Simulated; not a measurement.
# Mg2Br3, PBE: a self-consistent calculation at fixed positions

Program: an electronic-structure code (development build), plane waves with its own PAW datasets. The cell is a crystal's, with a point defect. It was generated, and needn't be a real material.

## Input

Lengths are in Å, energies in eV and positions fractional. Keys for the starting density, mixing and convergence are left out.

```yaml
crystal:
  lattice:
    - [5.834554, 3.501098, 0.004361]
    - [-1.952292, 3.513986, 0.015423]
    - [3.884336, 0.017571, 6.274262]
  atoms:
    - { symbol: Mg, position: [0.935956, 0.047399, 0.043225] }
    - { symbol: Mg, position: [0.506602, 0.531641, 0.006218] }
    - { symbol: Br, position: [0.969614, 0.5616, 0.288273] }
    - { symbol: Br, position: [0.512826, 0.916502, 0.697304] }
    - { symbol: Br, position: [0.949096, 0.325409, 0.748148] }
kpoints:
  mp_grid: { grid: [3, 5, 3], shift: [0.5, 0.5, 0.0] }
magnetization:
  spin_polarized: false
scf:
  occupations: { method: fermi_dirac, width: 0.0111 }
  lower_state_search: "off"
hamiltonian:
  pseudopotentials: { kind: paw }
  xc: pbe
basis:
  ecutwfc: 420
```

## Result

- Free energy: -12201.2616 eV per cell, -2440.2523 eV per atom (its zero depends on the PAW datasets)
- Energy extrapolated to zero smearing: -12201.2613 eV per cell
- Valence electrons: 41
- k-points at the start of the run: 23
- Spin: not polarised

Electrons near each atom are the smooth valence density's integral over a sphere (radii in Å: Mg 1.40, Br 1.40). The spheres may overlap, only waves up to 11 Å⁻¹ are summed, and the values aren't ionic charges.

| Atom | Electrons |
|---|---|
| Mg 1 | 8.71 |
| Mg 2 | 8.61 |
| Br 3 | 6.07 |
| Br 4 | 6.02 |
| Br 5 | 6.07 |

Long-wave Fourier components of the smooth valence density, as its integral over the cell times exp(-iG·r), in electrons:

| h k l | d, Å | Re | Im |
|---|---|---|---|
| 0 0 1 | 6.280 | 13.9 | 3.03 |
| 1 0 1 | 5.983 | -0.74 | -3.96 |
| 1 0 0 | 5.977 | 4.47 | 7.07 |
| 0 1 0 | 3.835 | -2.36 | -0.91 |
| 0 1 -1 | 3.818 | -3.35 | -5.24 |
| 1 0 2 | 3.567 | -4.05 | 1.67 |
| 1 0 -1 | 3.563 | -0.47 | 8.17 |
| 1 1 0 | 3.511 | 7.04 | -5.58 |
| 1 -1 1 | 3.410 | 9.40 | 1.33 |
| 2 0 1 | 3.400 | 11.4 | 5.56 |
| 0 0 2 | 3.140 | 4.85 | -4.72 |
| 1 1 1 | 3.074 | 19.9 | -3.04 |
| 1 1 -1 | 3.055 | 10.3 | 1.49 |
| 1 -1 0 | 3.004 | 5.41 | 7.70 |

This state isn't known to be the ground state.
